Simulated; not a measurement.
# Ga4Se4Zn, r2SCAN with spin-orbit coupling: a self-consistent calculation at fixed positions

Program: an electronic-structure code (development build), plane waves with its own PAW datasets. The cell is a crystal's, with a point defect. It was generated, and needn't be a real material.

## Input

Lengths are in Å, energies in eV and positions fractional. Keys for the starting density, mixing and convergence are left out.

```yaml
crystal:
  lattice:
    - [3.711224, 0.116423, 0.003303]
    - [-1.754787, 3.342317, -0.000671]
    - [0.01405, 0.004816, 15.992564]
  atoms:
    - { symbol: Ga, position: [0.355463, 0.646169, 0.169069] }
    - { symbol: Ga, position: [0.644742, 0.342671, 0.6823] }
    - { symbol: Ga, position: [0.323842, 0.616908, 0.313203] }
    - { symbol: Ga, position: [0.659973, 0.380387, 0.82656] }
    - { symbol: Se, position: [0.344147, 0.662825, 0.601615] }
    - { symbol: Se, position: [0.694186, 0.314701, 0.101198] }
    - { symbol: Se, position: [0.348212, 0.679192, 0.899305] }
    - { symbol: Se, position: [0.654936, 0.371309, 0.411299] }
    - { symbol: Zn, position: [0.079943, 0.08421, 0.020736] }
kpoints:
  mp_grid: { grid: [5, 5, 2], shift: [0.5, 0.5, 0.5] }
magnetization:
  noncollinear: true
  spin_orbit: true
scf:
  occupations: { method: fermi_dirac }
hamiltonian:
  pseudopotentials: { kind: paw_fr }
  xc: r2scan
basis:
  ecutwfc: 500
```

## Result

- Free energy: -40375.7114 eV per cell, -4486.1902 eV per atom (its zero depends on the PAW datasets)
- Energy extrapolated to zero smearing: -40375.6901 eV per cell
- Valence electrons: 128
- k-points at the start of the run: 25
- Spin: spinor wavefunctions, with every site's spin moment under 0.01 μB

Electrons near each atom are the smooth valence density's integral over a sphere (radii in Å: Ga 1.40, Se 1.40, Zn 1.40). The spheres may overlap, only waves up to 11 Å⁻¹ are summed, and the values aren't ionic charges.

| Atom | Electrons |
|---|---|
| Ga 1 | 12.28 |
| Ga 2 | 12.07 |
| Ga 3 | 11.94 |
| Ga 4 | 12.23 |
| Se 5 | 14.99 |
| Se 6 | 15.37 |
| Se 7 | 15.18 |
| Se 8 | 14.93 |
| Zn 9 | 11.33 |

Long-wave Fourier components of the smooth valence density, as its integral over the cell times exp(-iG·r), in electrons:

| h k l | d, Å | Re | Im |
|---|---|---|---|
| 0 0 1 | 15.992 | 12.9 | -0.51 |
| 0 0 2 | 7.996 | 0.97 | -4.58 |
| 0 0 3 | 5.331 | 5.60 | -4.80 |
| 0 0 4 | 3.998 | -40.4 | -2.11 |
| 0 1 0 | 3.396 | -41.6 | -3.62 |
| 1 0 0 | 3.340 | -37.2 | -3.35 |
| 0 1 1 | 3.322 | 12.5 | -3.91 |
| 0 1 -1 | 3.321 | 8.21 | -3.93 |
| 1 0 1 | 3.271 | 2.45 | -7.05 |
| 1 0 -1 | 3.268 | 14.7 | 0.56 |
| 0 0 5 | 3.199 | 1.36 | -9.98 |
| 1 -1 0 | 3.173 | -21.8 | 1.59 |
| 0 1 2 | 3.126 | 11.6 | -9.90 |
| 0 1 -2 | 3.125 | 17.5 | 0.99 |

This state isn't known to be the ground state.
